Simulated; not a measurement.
# Zr2S2Ge2, a composed functional: a self-consistent calculation at fixed positions

Program: an electronic-structure code (development build), plane waves with its own PAW datasets. The cell matches entry 1527643 of the Crystallography Open Database, at 1.044 times its volume per atom.

## Input

Lengths are in Å, energies in eV and positions fractional. Keys for the starting density, mixing and convergence are left out.

```yaml
crystal:
  lattice:
    - [3.67796517, 0.0, 0.0]
    - [0.0, 3.67796517, 0.0]
    - [0.0, 0.0, 8.13392243]
  atoms:
    - { symbol: Zr, position: [0.0, 0.5, 0.276] }
    - { symbol: Zr, position: [0.5, 0.0, 0.724] }
    - { symbol: S, position: [0.0, 0.5, 0.622] }
    - { symbol: S, position: [0.5, 0.0, 0.378] }
    - { symbol: Ge, position: [0.0, 0.0, 0.0] }
    - { symbol: Ge, position: [0.5, 0.5, 0.0] }
kpoints:
  mp_grid: { grid: [5, 5, 3], shift: [0.0, 0.0, 0.5] }
magnetization:
  spin_polarized: false
scf:
  occupations: { method: fermi_dirac, width: 0.0108 }
  lower_state_search: "off"
hamiltonian:
  pseudopotentials: { kind: paw }
  xc: { exchange: pbe, correlation: lyp }
basis:
  ecutwfc: 420
```

## Result

- Free energy: -18767.1230 eV per cell, -3127.8538 eV per atom (its zero depends on the PAW datasets)
- Energy extrapolated to zero smearing: -18767.1210 eV per cell
- Valence electrons: 64
- k-points at the start of the run: 12
- Spin: not polarised

Electrons near each atom are the smooth valence density's integral over a sphere (radii in Å: Zr 1.40, S 1.32, Ge 1.40). The spheres may overlap, only waves up to 11 Å⁻¹ are summed, and the values aren't ionic charges.

| Atom | Electrons |
|---|---|
| Zr 1 | 9.94 |
| Zr 2 | 9.94 |
| S 3 | 5.46 |
| S 4 | 5.46 |
| Ge 5 | 13.26 |
| Ge 6 | 13.26 |

Long-wave Fourier components of the smooth valence density, as its integral over the cell times exp(-iG·r), in electrons:

| h k l | d, Å | Re | Im |
|---|---|---|---|
| 0 0 1 | 8.134 | 15.1 | 0.00 |
| 0 0 2 | 4.067 | 7.84 | 0.00 |
| 0 1 1 | 3.351 | 0.00 | 8.73 |
| 0 1 -1 | 3.351 | 0.00 | -8.73 |
| 1 0 1 | 3.351 | 0.00 | -8.73 |
| 1 0 -1 | 3.351 | 0.00 | 8.73 |
| 0 1 2 | 2.728 | 0.00 | 1.20 |
| 0 1 -2 | 2.728 | 0.00 | -1.20 |
| 1 0 2 | 2.728 | 0.00 | -1.20 |
| 1 0 -2 | 2.728 | 0.00 | 1.20 |
| 0 0 3 | 2.711 | 25.8 | 0.00 |
| 1 1 0 | 2.601 | 3.99 | 0.00 |
| 1 -1 0 | 2.601 | 3.99 | 0.00 |
| 1 1 1 | 2.477 | 21.3 | 0.00 |

This state isn't known to be the ground state.
